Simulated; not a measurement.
# Pd3Bi3Y3, r2SCAN: a self-consistent calculation at fixed positions

Program: an electronic-structure code (development build), plane waves with its own PAW datasets. The cell is a known structure type with other elements put in, at an estimated volume. It was generated, and needn't be a real material.

## Input

Lengths are in Å, energies in eV and positions fractional. Keys for the starting density, mixing and convergence are left out.

```yaml
crystal:
  lattice:
    - [3.905652, 6.764782, 0.0]
    - [-3.905652, 6.764782, 0.0]
    - [0.0, 0.0, 3.781647]
  atoms:
    - { symbol: Pd, position: [0.0, 0.0, 0.5] }
    - { symbol: Bi, position: [0.245, 0.755, 0.0] }
    - { symbol: Bi, position: [0.755, 0.0, 0.0] }
    - { symbol: Bi, position: [0.0, 0.245, 0.0] }
    - { symbol: Pd, position: [0.3333, 0.3334, 0.0] }
    - { symbol: Pd, position: [0.6667, 0.6666, 0.0] }
    - { symbol: "Y", position: [0.585, 0.415, 0.5] }
    - { symbol: "Y", position: [0.415, 0.0, 0.5] }
    - { symbol: "Y", position: [0.0, 0.585, 0.5] }
kpoints:
  mp_grid: { grid: [3, 3, 5], shift: [0.0, 0.0, 0.5] }
magnetization:
  spin_polarized: false
scf:
  occupations: { method: gaussian, width: 0.1216 }
  lower_state_search: "off"
hamiltonian:
  pseudopotentials: { kind: paw }
  xc: r2scan
basis:
  ecutwfc: 500
```

## Result

- Free energy: -69775.8504 eV per cell, -7752.8723 eV per atom (its zero depends on the PAW datasets)
- Energy extrapolated to zero smearing: -69775.8233 eV per cell
- Valence electrons: 132
- k-points at the start of the run: 12
- Spin: not polarised

Electrons near each atom are the smooth valence density's integral over a sphere (radii in Å: Pd 1.40, Bi 1.40, Y 1.40). The spheres may overlap, only waves up to 11 Å⁻¹ are summed, and the values aren't ionic charges.

| Atom | Electrons |
|---|---|
| Pd 1 | 17.69 |
| Bi 2 | 13.07 |
| Bi 3 | 13.07 |
| Bi 4 | 13.07 |
| Pd 5 | 17.37 |
| Pd 6 | 17.37 |
| Y 7 | 8.83 |
| Y 8 | 8.83 |
| Y 9 | 8.83 |

Long-wave Fourier components of the smooth valence density, as the integral over the cell of the density times exp(-iG·r), in electrons:

| h k l | d, Å | Re | Im |
|---|---|---|---|
| 0 1 0 | 6.765 | 7.10 | 0.00 |
| 1 1 0 | 6.765 | 7.12 | 0.00 |
| 1 0 0 | 6.765 | 7.12 | 0.00 |
| 1 2 0 | 3.906 | 23.9 | 6.67 |
| 1 -1 0 | 3.906 | 23.9 | 6.67 |
| 2 1 0 | 3.906 | 23.9 | -6.67 |
| 0 0 1 | 3.782 | 23.3 | 0.00 |
| 0 2 0 | 3.382 | 2.67 | 0.00 |
| 2 2 0 | 3.382 | 2.65 | 0.00 |
| 2 0 0 | 3.382 | 2.65 | 0.00 |
| 0 1 1 | 3.301 | -11.7 | 0.00 |
| 0 1 -1 | 3.301 | -11.7 | 0.00 |
| 1 1 1 | 3.301 | -11.6 | 0.00 |
| 1 1 -1 | 3.301 | -11.6 | 0.00 |

This state isn't known to be the ground state.
